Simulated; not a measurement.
# OH2, RPBE: a self-consistent calculation at fixed positions

Program: an electronic-structure code (development build), plane waves with its own PAW datasets. The system is an isolated atom, molecule or cluster in a periodic box.

## Input

Lengths are in Å, energies in eV and positions fractional. Keys for the starting density, mixing and convergence are left out.

```yaml
crystal:
  lattice:
    - [10.887623, 0.0, 0.0]
    - [0.0, 11.108948, 0.0]
    - [0.0, 0.0, 10.608066]
  atoms:
    - { symbol: O, position: [0.472424151, 0.538678068, 0.523623308] }
    - { symbol: H, position: [0.542350527, 0.551468339, 0.46971005] }
    - { symbol: H, position: [0.457649473, 0.448531661, 0.53028995] }
kpoints:
  mp_grid: { grid: [1, 1, 1], shift: [0.0, 0.0, 0.0] }
magnetization:
  spin_polarized: false
scf:
  occupations: { method: fermi_dirac }
  lower_state_search: "off"
hamiltonian:
  pseudopotentials: { kind: paw }
  xc: rpbe
basis:
  ecutwfc: 420
```

## Result

- Free energy: -601.3193 eV per cell, -200.4398 eV per atom (its zero depends on the PAW datasets)
- Energy extrapolated to zero smearing: -601.3193 eV per cell
- Valence electrons: 8
- k-points at the start of the run: 1
- Spin: not polarised

Electrons near each atom are the smooth valence density's integral over a sphere (radii in Å: O 0.95, H 0.66). The spheres may overlap, only waves up to 11 Å⁻¹ are summed, and the values aren't ionic charges.

| Atom | Electrons |
|---|---|
| O 1 | 5.91 |
| H 2 | 1.07 |
| H 3 | 0.93 |

Long-wave Fourier components of the smooth valence density, as its integral over the cell times exp(-iG·r), in electrons:

| h k l | d, Å | Re | Im |
|---|---|---|---|
| 0 1 0 | 11.109 | -7.52 | 1.55 |
| 1 0 0 | 10.888 | -7.61 | -1.11 |
| 0 0 1 | 10.608 | -7.64 | 0.95 |
| 1 1 0 | 7.776 | 7.34 | -0.43 |
| 1 -1 0 | 7.776 | 6.99 | 2.52 |
| 0 1 1 | 7.672 | 7.03 | -2.37 |
| 0 1 -1 | 7.672 | 7.35 | -0.58 |
| 1 0 1 | 7.598 | 7.46 | 0.15 |
| 1 0 -1 | 7.598 | 7.09 | 1.97 |
| 1 1 1 | 6.271 | -7.04 | 1.30 |
| 1 1 -1 | 6.271 | -6.99 | -0.48 |
| 1 -1 1 | 6.271 | -7.01 | -1.59 |
| 1 -1 -1 | 6.271 | -6.35 | -3.23 |
| 0 2 0 | 5.554 | 6.24 | -2.75 |

This state isn't known to be the ground state.
